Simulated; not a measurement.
# S, LDA: a self-consistent calculation at fixed positions

Program: an electronic-structure code (development build), plane waves with its own PAW datasets. The system is an isolated atom, molecule or cluster in a periodic box.

## Input

Lengths are in Å, energies in eV and positions fractional. Keys for the starting density, mixing and convergence are left out.

```yaml
crystal:
  lattice:
    - [11.058819, 0.0, 0.0]
    - [0.0, 11.768872, 0.0]
    - [0.0, 0.0, 9.57139]
  atoms:
    - { symbol: S, position: [0.508133, 0.750849, 0.08224] }
kpoints:
  mp_grid: { grid: [1, 1, 1], shift: [0.0, 0.0, 0.0] }
magnetization:
  spin_polarized: false
scf:
  occupations: { method: fermi_dirac }
  lower_state_search: "off"
hamiltonian:
  pseudopotentials: { kind: paw }
  xc: lda
basis:
  ecutwfc: 420
```

## Result

- Free energy: -865.2393 eV per cell, -865.2393 eV per atom (its zero depends on the PAW datasets)
- Energy extrapolated to zero smearing: -865.0483 eV per cell
- Valence electrons: 6
- k-points at the start of the run: 1
- Spin: not polarised

Electrons near each atom are the smooth valence density's integral over a sphere (radii in Å: S 1.32). The spheres may overlap, only waves up to 11 Å⁻¹ are summed, and the values aren't ionic charges.

| Atom | Electrons |
|---|---|
| S 1 | 4.68 |

Long-wave Fourier components of the smooth valence density, as its integral over the cell times exp(-iG·r), in electrons:

| h k l | d, Å | Re | Im |
|---|---|---|---|
| 0 1 0 | 11.769 | 0.03 | 5.65 |
| 1 0 0 | 11.059 | -5.60 | 0.29 |
| 0 0 1 | 9.571 | 4.76 | -2.71 |
| 1 1 0 | 8.059 | -0.30 | -5.27 |
| 1 -1 0 | 8.059 | 0.24 | 5.27 |
| 0 1 1 | 7.426 | 2.57 | 4.47 |
| 0 1 -1 | 7.426 | -2.53 | 4.50 |
| 1 0 1 | 7.237 | -4.32 | 2.75 |
| 1 0 -1 | 7.237 | -4.57 | -2.30 |
| 1 1 1 | 6.165 | -2.62 | -4.06 |
| 1 1 -1 | 6.165 | 2.14 | -4.32 |
| 1 -1 1 | 6.165 | 2.57 | 4.08 |
| 1 -1 -1 | 6.165 | -2.19 | 4.30 |
| 0 2 0 | 5.884 | -4.73 | 0.05 |

This state isn't known to be the ground state.
